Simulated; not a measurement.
# Zn2Al4O8, r2SCAN: a self-consistent calculation at fixed positions

Program: an electronic-structure code (development build), plane waves with its own PAW datasets. The cell is a known structure type with other elements put in, at an estimated volume, with no exact symmetry. It was generated, and needn't be a real material.

## Input

Lengths are in Å, energies in eV and positions fractional. Keys for the starting density, mixing and convergence are left out.

```yaml
crystal:
  lattice:
    - [-0.00977992, 4.12648375, 4.1678328]
    - [4.19216105, -0.02652634, 4.18457821]
    - [4.18607016, 4.13714029, -0.02043646]
  atoms:
    - { symbol: Zn, position: [0.135215, 0.118625, 0.128311] }
    - { symbol: Zn, position: [0.866917, 0.878555, 0.877774] }
    - { symbol: Al, position: [0.487757, 0.507003, 0.504217] }
    - { symbol: Al, position: [0.998946, 0.498579, 0.498404] }
    - { symbol: Al, position: [0.494974, 0.506494, 0.001533] }
    - { symbol: Al, position: [0.495275, 0.001007, 0.499602] }
    - { symbol: O, position: [0.265422, 0.264651, 0.264907] }
    - { symbol: O, position: [0.290246, 0.740842, 0.732226] }
    - { symbol: O, position: [0.259938, 0.265638, 0.704614] }
    - { symbol: O, position: [0.732346, 0.289459, 0.742438] }
    - { symbol: O, position: [0.712471, 0.268078, 0.256732] }
    - { symbol: O, position: [0.741442, 0.734889, 0.729881] }
    - { symbol: O, position: [0.259421, 0.698644, 0.265342] }
    - { symbol: O, position: [0.739621, 0.745247, 0.282463] }
kpoints:
  mp_grid: { grid: [4, 4, 4], shift: [0.0, 0.5, 0.5] }
magnetization:
  spin_polarized: false
scf:
  occupations: { method: fermi_dirac }
  lower_state_search: "off"
hamiltonian:
  pseudopotentials: { kind: paw }
  xc: r2scan
basis:
  ecutwfc: 500
```

## Result

- Free energy: -13380.3873 eV per cell, -955.7420 eV per atom (its zero depends on the PAW datasets)
- Energy extrapolated to zero smearing: -13380.3873 eV per cell
- Valence electrons: 84
- k-points at the start of the run: 32
- Spin: not polarised

Electrons near each atom are the smooth valence density's integral over a sphere (radii in Å: Zn 1.40, Al 1.40, O 0.95). The spheres may overlap, only waves up to 11 Å⁻¹ are summed, and the values aren't ionic charges.

| Atom | Electrons |
|---|---|
| Zn 1 | 11.48 |
| Zn 2 | 11.62 |
| Al 3 | 3.04 |
| Al 4 | 3.25 |
| Al 5 | 3.18 |
| Al 6 | 3.15 |
| O 7 | 5.84 |
| O 8 | 5.83 |
| O 9 | 5.83 |
| O 10 | 5.81 |
| O 11 | 5.79 |
| O 12 | 5.82 |
| O 13 | 5.85 |
| O 14 | 5.81 |

Long-wave Fourier components of the smooth valence density, as the integral over the cell of the density times exp(-iG·r), in electrons:

| h k l | d, Å | Re | Im |
|---|---|---|---|
| 0 1 0 | 4.840 | 6.13 | 0.12 |
| 0 0 1 | 4.830 | 5.93 | -0.41 |
| 1 0 0 | 4.814 | 5.52 | -0.19 |
| 1 1 1 | 4.799 | -5.24 | 0.32 |
| 0 1 1 | 4.194 | 0.50 | -0.06 |
| 1 1 0 | 4.186 | -0.63 | 0.82 |
| 1 0 1 | 4.145 | -1.14 | 0.84 |
| 1 0 -1 | 2.964 | 17.6 | 1.08 |
| 1 2 1 | 2.962 | -18.1 | 1.28 |
| 0 1 -1 | 2.959 | 17.7 | -0.11 |
| 1 -1 0 | 2.954 | 17.7 | -0.15 |
| 1 1 2 | 2.942 | -17.9 | 0.64 |
| 2 1 1 | 2.932 | -17.6 | -0.57 |
| 0 2 1 | 2.530 | -9.01 | -0.21 |

This state isn't known to be the ground state.
